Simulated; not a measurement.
# O4Li2Fe2, r2SCAN: a self-consistent calculation at fixed positions

Program: an electronic-structure code (development build), plane waves with its own PAW datasets. The cell is a known structure type with other elements put in, at an estimated volume. It was generated, and needn't be a real material.

## Input

Lengths are in Å, energies in eV and positions fractional. Keys for the starting density, mixing and convergence are left out.

```yaml
crystal:
  lattice:
    - [0.0, 2.62781117, 0.0]
    - [5.17292907, -2.62781218, 0.0]
    - [-0.5234952, 1.31390609, -4.88372314]
  atoms:
    - { symbol: O, position: [0.278, 0.3805, 0.205] }
    - { symbol: O, position: [0.278, 0.8805, 0.205] }
    - { symbol: O, position: [0.722, 0.1195, 0.795] }
    - { symbol: O, position: [0.722, 0.6195, 0.795] }
    - { symbol: Li, position: [0.5, 0.25, 0.5] }
    - { symbol: Li, position: [0.5, 0.75, 0.5] }
    - { symbol: Fe, position: [0.0, 0.0, 0.0] }
    - { symbol: Fe, position: [0.0, 0.5, 0.0] }
kpoints:
  mp_grid: { grid: [8, 4, 4], shift: [0.0, 0.0, 0.0] }
magnetization:
  spin_polarized: true
scf:
  occupations: { method: tetrahedron }
hamiltonian:
  pseudopotentials: { kind: paw }
  xc: r2scan
basis:
  ecutwfc: 500
```

## Result

- Free energy: -11658.8641 eV per cell, -1457.3580 eV per atom (its zero depends on the PAW datasets)
- Valence electrons: 62
- k-points at the start of the run: 68 (the crystal's symmetry wasn't imposed)
- Spin: collinear
- Total spin moment of the cell: about 0.0 μB

Electrons near each atom are the smooth valence density's integral over a sphere (radii in Å: O 0.95, Li 1.40, Fe 1.40). The spheres may overlap, only waves up to 11 Å⁻¹ are summed, and the values aren't ionic charges. The spin moments are the program's own, from other spheres that don't overlap.

| Atom | Electrons | Spin moment, μB |
|---|---|---|
| O 1 | 5.86 | 0.07 |
| O 2 | 5.86 | -0.07 |
| O 3 | 5.86 | -0.07 |
| O 4 | 5.86 | 0.07 |
| Li 5 | 3.17 | 0.00 |
| Li 6 | 3.17 | 0.00 |
| Fe 7 | 17.56 | -0.92 |
| Fe 8 | 17.56 | 0.92 |

Long-wave Fourier components of the smooth valence density, as the integral over the cell of the density times exp(-iG·r), in electrons:

| h k l | d, Å | Re | Im |
|---|---|---|---|
| 0 0 1 | 4.884 | 28.9 | 0.00 |
| 0 2 0 | 2.572 | 18.3 | 0.00 |
| 0 0 2 | 2.442 | 10.2 | 0.00 |
| 0 2 -1 | 2.383 | 8.72 | 0.00 |
| 1 -2 1 | 2.301 | 13.3 | 0.00 |
| 1 0 0 | 2.301 | 13.3 | 0.00 |
| 1 -2 0 | 2.251 | 7.82 | 0.00 |
| 1 0 1 | 2.251 | 7.82 | 0.00 |
| 0 2 1 | 2.182 | 34.6 | 0.00 |
| 1 -2 2 | 1.945 | 29.9 | 0.00 |
| 1 0 -1 | 1.945 | 29.9 | 0.00 |
| 0 2 -2 | 1.873 | 6.48 | 0.00 |
| 1 -2 -1 | 1.858 | 8.71 | 0.00 |
| 1 0 2 | 1.858 | 8.70 | 0.00 |

This state isn't known to be the ground state.
